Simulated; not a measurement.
# Ge4Se4Pt4, a composed functional: a self-consistent calculation at fixed positions

Program: an electronic-structure code (development build), plane waves with its own PAW datasets. The cell is a crystal's, with a point defect. It was generated, and needn't be a real material.

## Input

Lengths are in Å, energies in eV and positions fractional. Keys for the starting density, mixing and convergence are left out.

```yaml
crystal:
  lattice:
    - [6.198789, 0.02069, -0.018949]
    - [0.020886, 5.989273, -0.034029]
    - [-0.018877, -0.033581, 6.510895]
  atoms:
    - { symbol: Ge, position: [0.39546, 0.133687, 0.617397] }
    - { symbol: Ge, position: [0.597921, 0.881285, 0.105128] }
    - { symbol: Ge, position: [0.12988, 0.126365, 0.126136] }
    - { symbol: Se, position: [0.863678, 0.893645, 0.593006] }
    - { symbol: Pt, position: [0.004872, 0.764361, 0.02095] }
    - { symbol: Pt, position: [0.999669, 0.225405, 0.4906] }
    - { symbol: Pt, position: [0.472132, 0.727133, 0.491956] }
    - { symbol: Pt, position: [0.500366, 0.237924, 0.007309] }
    - { symbol: Se, position: [0.61818, 0.368873, 0.379751] }
    - { symbol: Ge, position: [0.385479, 0.61792, 0.870074] }
    - { symbol: Se, position: [0.864247, 0.372579, 0.878285] }
    - { symbol: Se, position: [0.115815, 0.596394, 0.342649] }
kpoints:
  mp_grid: { grid: [3, 3, 3], shift: [0.5, 0.5, 0.0] }
magnetization:
  spin_polarized: false
scf:
  occupations: { method: fermi_dirac, width: 0.0143 }
  lower_state_search: "off"
hamiltonian:
  pseudopotentials: { kind: paw }
  xc: { exchange: pbe, correlation: lyp }
basis:
  ecutwfc: 420
```

## Result

- Free energy: -89093.0996 eV per cell, -7424.4250 eV per atom (its zero depends on the PAW datasets)
- Energy extrapolated to zero smearing: -89093.0957 eV per cell
- Valence electrons: 192
- k-points at the start of the run: 14
- Spin: not polarised

Electrons near each atom are the smooth valence density's integral over a sphere (radii in Å: Ge 1.40, Se 1.40, Pt 1.40). The spheres may overlap, only waves up to 11 Å⁻¹ are summed, and the values aren't ionic charges.

| Atom | Electrons |
|---|---|
| Ge 1 | 12.86 |
| Ge 2 | 13.05 |
| Ge 3 | 13.01 |
| Se 4 | 15.08 |
| Pt 5 | 17.05 |
| Pt 6 | 17.18 |
| Pt 7 | 17.05 |
| Pt 8 | 17.20 |
| Se 9 | 15.18 |
| Ge 10 | 12.90 |
| Se 11 | 15.01 |
| Se 12 | 15.10 |

Long-wave Fourier components of the smooth valence density, as the integral over the cell of the density times exp(-iG·r), in electrons:

| h k l | d, Å | Re | Im |
|---|---|---|---|
| 0 0 1 | 6.511 | -2.00 | -7.61 |
| 1 0 0 | 6.199 | -1.81 | 0.83 |
| 0 1 0 | 5.989 | -0.34 | -5.00 |
| 1 0 -1 | 4.503 | 4.68 | 3.05 |
| 1 0 1 | 4.476 | -6.04 | -5.80 |
| 0 1 -1 | 4.432 | -1.54 | -1.08 |
| 0 1 1 | 4.384 | 2.05 | 3.43 |
| 1 1 0 | 4.322 | 7.22 | 3.36 |
| 1 -1 0 | 4.293 | -2.18 | 1.04 |
| 1 1 -1 | 3.620 | -9.41 | 11.2 |
| 1 -1 1 | 3.590 | -9.75 | -19.0 |
| 1 1 1 | 3.581 | -2.34 | 15.2 |
| 1 -1 -1 | 3.578 | -3.59 | -23.0 |
| 0 0 2 | 3.255 | 49.9 | 1.41 |

This state isn't known to be the ground state.
